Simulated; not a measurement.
# K2SnCl6C, a composed functional: a self-consistent calculation at fixed positions

Program: an electronic-structure code (development build), plane waves with its own PAW datasets. The cell is a crystal's, with a point defect. It was generated, and needn't be a real material.

## Input

Lengths are in Å, energies in eV and positions fractional. Keys for the starting density, mixing and convergence are left out.

```yaml
crystal:
  lattice:
    - [0.061874, 5.005811, 4.947371]
    - [5.158602, -0.016003, 5.025248]
    - [5.11567, 5.040756, 0.02693]
  atoms:
    - { symbol: K, position: [0.243225, 0.251468, 0.243463] }
    - { symbol: K, position: [0.754649, 0.754779, 0.742169] }
    - { symbol: Sn, position: [0.002701, 0.984187, 0.004787] }
    - { symbol: Cl, position: [0.756524, 0.246083, 0.248408] }
    - { symbol: Cl, position: [0.24499, 0.756225, 0.247854] }
    - { symbol: Cl, position: [0.241827, 0.753145, 0.751493] }
    - { symbol: Cl, position: [0.750285, 0.247264, 0.754452] }
    - { symbol: Cl, position: [0.246533, 0.245066, 0.749807] }
    - { symbol: Cl, position: [0.750553, 0.764524, 0.23535] }
    - { symbol: C, position: [0.482511, 0.53977, 0.432726] }
kpoints:
  mp_grid: { grid: [3, 3, 3], shift: [0.0, 0.0, 0.5] }
magnetization:
  spin_polarized: false
scf:
  occupations: { method: fermi_dirac }
  lower_state_search: "off"
hamiltonian:
  pseudopotentials: { kind: paw }
  xc: { exchange: { rpbe: 0.9, rpw86: 0.1 }, correlation: pbe }
total_charge: 1
basis:
  ecutwfc: 420
```

## Result

- Free energy: -15892.8139 eV per cell, -1589.2814 eV per atom (its zero depends on the PAW datasets)
- Energy extrapolated to zero smearing: -15892.7669 eV per cell
- Valence electrons: 77
- k-points at the start of the run: 14
- Spin: not polarised

Electrons near each atom are the smooth valence density's integral over a sphere (radii in Å: K 1.40, Sn 1.40, Cl 1.28, C 1.06). The spheres may overlap, only waves up to 11 Å⁻¹ are summed, and the values aren't ionic charges.

| Atom | Electrons |
|---|---|
| K 1 | 7.77 |
| K 2 | 7.77 |
| Sn 3 | 12.22 |
| Cl 4 | 6.15 |
| Cl 5 | 6.22 |
| Cl 6 | 6.19 |
| Cl 7 | 6.18 |
| Cl 8 | 6.16 |
| Cl 9 | 6.22 |
| C 10 | 2.91 |

Long-wave Fourier components of the smooth valence density, as its integral over the cell times exp(-iG·r), in electrons:

| h k l | d, Å | Re | Im |
|---|---|---|---|
| 0 1 0 | 5.868 | 9.84 | 1.72 |
| 1 1 1 | 5.842 | 8.09 | -0.17 |
| 0 0 1 | 5.801 | 9.41 | -1.40 |
| 1 0 0 | 5.747 | 9.71 | -0.45 |
| 0 1 1 | 5.105 | 11.0 | 0.88 |
| 1 0 1 | 5.031 | 10.7 | 0.89 |
| 1 1 0 | 4.972 | 11.0 | 1.01 |
| 1 2 1 | 3.600 | 14.3 | 1.45 |
| 1 1 2 | 3.591 | 13.8 | 3.34 |
| 1 -1 0 | 3.576 | 14.2 | 0.17 |
| 0 1 -1 | 3.555 | 13.9 | -0.38 |
| 1 0 -1 | 3.525 | 14.2 | -0.60 |
| 2 1 1 | 3.518 | 14.1 | 1.40 |
| 1 2 2 | 3.085 | 6.98 | 0.14 |

This state isn't known to be the ground state.
